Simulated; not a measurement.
# Tb, a composed functional: a self-consistent calculation at fixed positions

Program: an electronic-structure code (development build), plane waves with its own PAW datasets. The system is an isolated atom, molecule or cluster in a periodic box.

## Input

Lengths are in Å, energies in eV and positions fractional. Keys for the starting density, mixing and convergence are left out.

```yaml
crystal:
  lattice:
    - [8.896511, 0.0, 0.0]
    - [0.0, 8.813721, 0.0]
    - [0.0, 0.0, 8.508331]
  atoms:
    - { symbol: Tb, position: [0.5, 0.5, 0.5], spin: 5.0 }
kpoints:
  mp_grid: { grid: [1, 1, 1], shift: [0, 0, 0] }
magnetization:
  spin_polarized: true
scf:
  occupations: { method: gaussian, width: 0.1311 }
hamiltonian:
  pseudopotentials: { kind: paw }
  xc:
    exchange: pbe
    correlation: pbe
    exx: [{ coeff: 0.333, omega: 1.145 }, { coeff: 0.117 }]
basis:
  ecutwfc: 420
```

## Result

- Free energy: -9941.5329 eV per cell, -9941.5329 eV per atom (its zero depends on the PAW datasets)
- Energy extrapolated to zero smearing: -9941.5329 eV per cell
- Valence electrons: 19
- k-points at the start of the run: 1
- Spin: collinear
- Total spin moment of the cell: about 5.0 μB

Electrons near each atom are the smooth valence density's integral over a sphere (radii in Å: Tb 1.40). The spheres may overlap, only waves up to 11 Å⁻¹ are summed, and the values aren't ionic charges. The spin moments are the program's own, from other spheres that don't overlap.

| Atom | Electrons | Spin moment, μB |
|---|---|---|
| Tb 1 | 16.75 | 5.01 |

Long-wave Fourier components of the smooth valence density, as its integral over the cell times exp(-iG·r), in electrons:

| h k l | d, Å | Re | Im |
|---|---|---|---|
| 1 0 0 | 8.896 | -17.5 | 0.00 |
| 0 1 0 | 8.814 | -17.5 | 0.00 |
| 0 0 1 | 8.508 | -17.4 | 0.00 |
| 1 1 0 | 6.261 | 16.3 | 0.00 |
| 1 -1 0 | 6.261 | 16.3 | 0.00 |
| 1 0 1 | 6.149 | 16.2 | 0.00 |
| 1 0 -1 | 6.149 | 16.2 | 0.00 |
| 0 1 1 | 6.121 | 16.2 | 0.00 |
| 0 1 -1 | 6.121 | 16.2 | 0.00 |
| 1 1 1 | 5.043 | -15.3 | 0.00 |
| 1 1 -1 | 5.043 | -15.3 | 0.00 |
| 1 -1 1 | 5.043 | -15.3 | 0.00 |
| 1 -1 -1 | 5.043 | -15.3 | 0.00 |
| 2 0 0 | 4.448 | 14.6 | 0.00 |

A later search on this cell and these settings reached a state 48 meV per atom lower, so the state above isn't the ground state.
